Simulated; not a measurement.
# Ni2O2, r2SCAN: a self-consistent calculation at fixed positions

Program: an electronic-structure code (development build), plane waves with its own PAW datasets. The cell is a known structure type with other elements put in, at an estimated volume. It was generated, and needn't be a real material.

## Input

Lengths are in Å, energies in eV and positions fractional. Keys for the starting density, mixing and convergence are left out.

```yaml
crystal:
  lattice:
    - [2.095789, 4.191578, 2.095789]
    - [2.095789, 0.0, 2.095789]
    - [-2.095789, 0.0, 2.095789]
  atoms:
    - { symbol: Ni, position: [0.0, 0.0, 0.0], spin: 2.0 }
    - { symbol: Ni, position: [0.5, 0.0, 0.5], spin: 2.0 }
    - { symbol: O, position: [0.0, 0.5, 0.5], spin: 0.0 }
    - { symbol: O, position: [0.5, 0.5, 0.0], spin: 0.0 }
kpoints:
  mp_grid: { grid: [4, 7, 6], shift: [0.5, 0.5, 0.0] }
magnetization:
  spin_polarized: true
scf:
  occupations: { method: fermi_dirac }
hamiltonian:
  pseudopotentials: { kind: paw }
  xc: r2scan
basis:
  ecutwfc: 500
```

## Result

- Free energy: -12826.8796 eV per cell, -3206.7199 eV per atom (its zero depends on the PAW datasets)
- Energy extrapolated to zero smearing: -12826.8793 eV per cell
- Valence electrons: 48
- k-points at the start of the run: 56
- Spin: collinear
- Total spin moment of the cell: about 4.0 μB

Electrons near each atom are the smooth valence density's integral over a sphere (radii in Å: Ni 1.38, O 0.95). The spheres may overlap, only waves up to 11 Å⁻¹ are summed, and the values aren't ionic charges. The spin moments are the program's own, from other spheres that don't overlap.

| Atom | Electrons | Spin moment, μB |
|---|---|---|
| Ni 1 | 17.58 | 1.67 |
| Ni 2 | 17.58 | 1.67 |
| O 3 | 5.74 | 0.28 |
| O 4 | 5.74 | 0.28 |

Long-wave Fourier components of the smooth valence density, as its integral over the cell times exp(-iG·r), in electrons:

| h k l | d, Å | Re | Im |
|---|---|---|---|
| 0 1 0 | 2.420 | 16.4 | 0.00 |
| 1 0 1 | 2.420 | 16.4 | 0.00 |
| 1 0 -1 | 2.420 | 16.4 | 0.00 |
| 2 1 0 | 2.420 | 16.4 | 0.00 |
| 1 1 1 | 2.096 | 28.2 | 0.00 |
| 1 1 -1 | 2.096 | 28.2 | 0.00 |
| 2 0 0 | 2.096 | 28.2 | 0.00 |
| 0 0 2 | 1.482 | 19.0 | 0.00 |
| 1 -1 1 | 1.482 | 19.0 | 0.00 |
| 1 -1 -1 | 1.482 | 19.0 | 0.00 |
| 2 2 0 | 1.482 | 19.0 | 0.00 |
| 3 1 1 | 1.482 | 19.0 | 0.00 |
| 3 1 -1 | 1.482 | 19.0 | 0.00 |
| 3 0 -1 | 1.264 | 10.1 | 0.00 |

This state isn't known to be the ground state.
